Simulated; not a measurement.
# Ni4Lu2, PBE: a self-consistent calculation at fixed positions

Program: an electronic-structure code (development build), plane waves with its own PAW datasets. The cell is a known structure type with other elements put in, at an estimated volume. It was generated, and needn't be a real material.

## Input

Lengths are in Å, energies in eV and positions fractional. Keys for the starting density, mixing and convergence are left out.

```yaml
crystal:
  lattice:
    - [0.0, 3.540872, 3.540872]
    - [3.540872, 0.0, 3.540872]
    - [3.540872, 3.540872, 0.0]
  atoms:
    - { symbol: Ni, position: [0.625, 0.625, 0.625] }
    - { symbol: Ni, position: [0.125, 0.625, 0.625] }
    - { symbol: Ni, position: [0.625, 0.625, 0.125] }
    - { symbol: Ni, position: [0.625, 0.125, 0.625] }
    - { symbol: Lu, position: [0.0, 0.0, 0.0] }
    - { symbol: Lu, position: [0.25, 0.25, 0.25] }
kpoints:
  mp_grid: { grid: [5, 5, 5], shift: [0.0, 0.0, 0.0] }
magnetization:
  spin_polarized: false
scf:
  occupations: { method: fermi_dirac }
  lower_state_search: "off"
hamiltonian:
  pseudopotentials: { kind: paw }
  xc: pbe
basis:
  ecutwfc: 420
```

## Result

- Free energy: -52826.7541 eV per cell, -8804.4590 eV per atom (its zero depends on the PAW datasets)
- Energy extrapolated to zero smearing: -52826.6809 eV per cell
- Valence electrons: 122
- k-points at the start of the run: 10
- Spin: not polarised

Electrons near each atom are the smooth valence density's integral over a sphere (radii in Å: Ni 1.38, Lu 1.40). The spheres may overlap, only waves up to 11 Å⁻¹ are summed, and the values aren't ionic charges.

| Atom | Electrons |
|---|---|
| Ni 1 | 17.80 |
| Ni 2 | 17.80 |
| Ni 3 | 17.80 |
| Ni 4 | 17.80 |
| Lu 5 | 22.93 |
| Lu 6 | 22.93 |

Long-wave Fourier components of the smooth valence density, as its integral over the cell times exp(-iG·r), in electrons:

| h k l | d, Å | Re | Im |
|---|---|---|---|
| 0 0 1 | 4.089 | -1.78 | 1.78 |
| 0 1 0 | 4.089 | -1.78 | 1.78 |
| 1 0 0 | 4.089 | -1.78 | 1.78 |
| 1 1 1 | 4.089 | -1.78 | -1.78 |
| 0 1 -1 | 2.504 | 30.4 | 0.00 |
| 1 0 -1 | 2.504 | 30.4 | 0.00 |
| 1 1 2 | 2.504 | 30.4 | 0.00 |
| 1 2 1 | 2.504 | 30.4 | 0.00 |
| 1 -1 0 | 2.504 | 30.4 | 0.00 |
| 2 1 1 | 2.504 | 30.4 | 0.00 |
| 0 1 2 | 2.135 | 29.0 | 29.0 |
| 0 2 1 | 2.135 | 29.0 | 29.0 |
| 1 0 2 | 2.135 | 29.0 | 29.0 |
| 1 1 -1 | 2.135 | 29.0 | -29.0 |

This state isn't known to be the ground state.
